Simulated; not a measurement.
# BaSi2O6, PBE: a self-consistent calculation at fixed positions

Program: an electronic-structure code (development build), plane waves with its own PAW datasets. The cell is a known structure type with other elements put in, at an estimated volume. It was generated, and needn't be a real material.

## Input

Lengths are in Å, energies in eV and positions fractional. Keys for the starting density, mixing and convergence are left out.

```yaml
crystal:
  lattice:
    - [2.502363, 4.334218, 0.0]
    - [-2.502363, 4.334218, 0.0]
    - [0.0, 0.0, 5.435596]
  atoms:
    - { symbol: Ba, position: [0.0, 0.0, 0.0] }
    - { symbol: Si, position: [0.33333, 0.33334, 0.5] }
    - { symbol: Si, position: [0.66667, 0.66666, 0.5] }
    - { symbol: O, position: [0.3875, 0.6125, 0.3159] }
    - { symbol: O, position: [0.0, 0.3875, 0.3159] }
    - { symbol: O, position: [0.6125, 0.0, 0.3159] }
    - { symbol: O, position: [0.0, 0.6125, 0.6841] }
    - { symbol: O, position: [0.6125, 0.3875, 0.6841] }
    - { symbol: O, position: [0.3875, 0.0, 0.6841] }
kpoints:
  mp_grid: { grid: [4, 4, 4], shift: [0.0, 0.0, 0.0] }
magnetization:
  spin_polarized: false
scf:
  occupations: { method: fermi_dirac }
  lower_state_search: "off"
hamiltonian:
  pseudopotentials: { kind: paw }
  xc: pbe
basis:
  ecutwfc: 420
```

## Result

- Free energy: -10630.6040 eV per cell, -1181.1782 eV per atom (its zero depends on the PAW datasets)
- Energy extrapolated to zero smearing: -10630.4368 eV per cell
- Valence electrons: 54
- k-points at the start of the run: 13
- Spin: not polarised

Electrons near each atom are the smooth valence density's integral over a sphere (radii in Å: Ba 1.40, Si 1.40, O 0.95). The spheres may overlap, only waves up to 11 Å⁻¹ are summed, and the values aren't ionic charges.

| Atom | Electrons |
|---|---|
| Ba 1 | 7.40 |
| Si 2 | 5.42 |
| Si 3 | 5.42 |
| O 4 | 5.71 |
| O 5 | 5.71 |
| O 6 | 5.71 |
| O 7 | 5.71 |
| O 8 | 5.71 |
| O 9 | 5.71 |

Long-wave Fourier components of the smooth valence density, as its integral over the cell times exp(-iG·r), in electrons:

| h k l | d, Å | Re | Im |
|---|---|---|---|
| 0 0 1 | 5.436 | -11.5 | 0.00 |
| 1 1 0 | 4.334 | -1.66 | 0.00 |
| 0 1 0 | 4.334 | -1.66 | 0.00 |
| 1 0 0 | 4.334 | -1.66 | 0.00 |
| 1 1 1 | 3.389 | 7.43 | 0.00 |
| 1 1 -1 | 3.389 | 7.43 | 0.00 |
| 0 1 1 | 3.389 | 7.43 | 0.00 |
| 0 1 -1 | 3.389 | 7.43 | 0.00 |
| 1 0 1 | 3.389 | 7.43 | 0.00 |
| 1 0 -1 | 3.389 | 7.43 | 0.00 |
| 0 0 2 | 2.718 | -12.8 | 0.00 |
| 1 2 0 | 2.502 | -7.43 | 0.00 |
| 2 1 0 | 2.502 | -7.43 | 0.00 |
| 1 -1 0 | 2.502 | -7.43 | 0.00 |

This state isn't known to be the ground state.
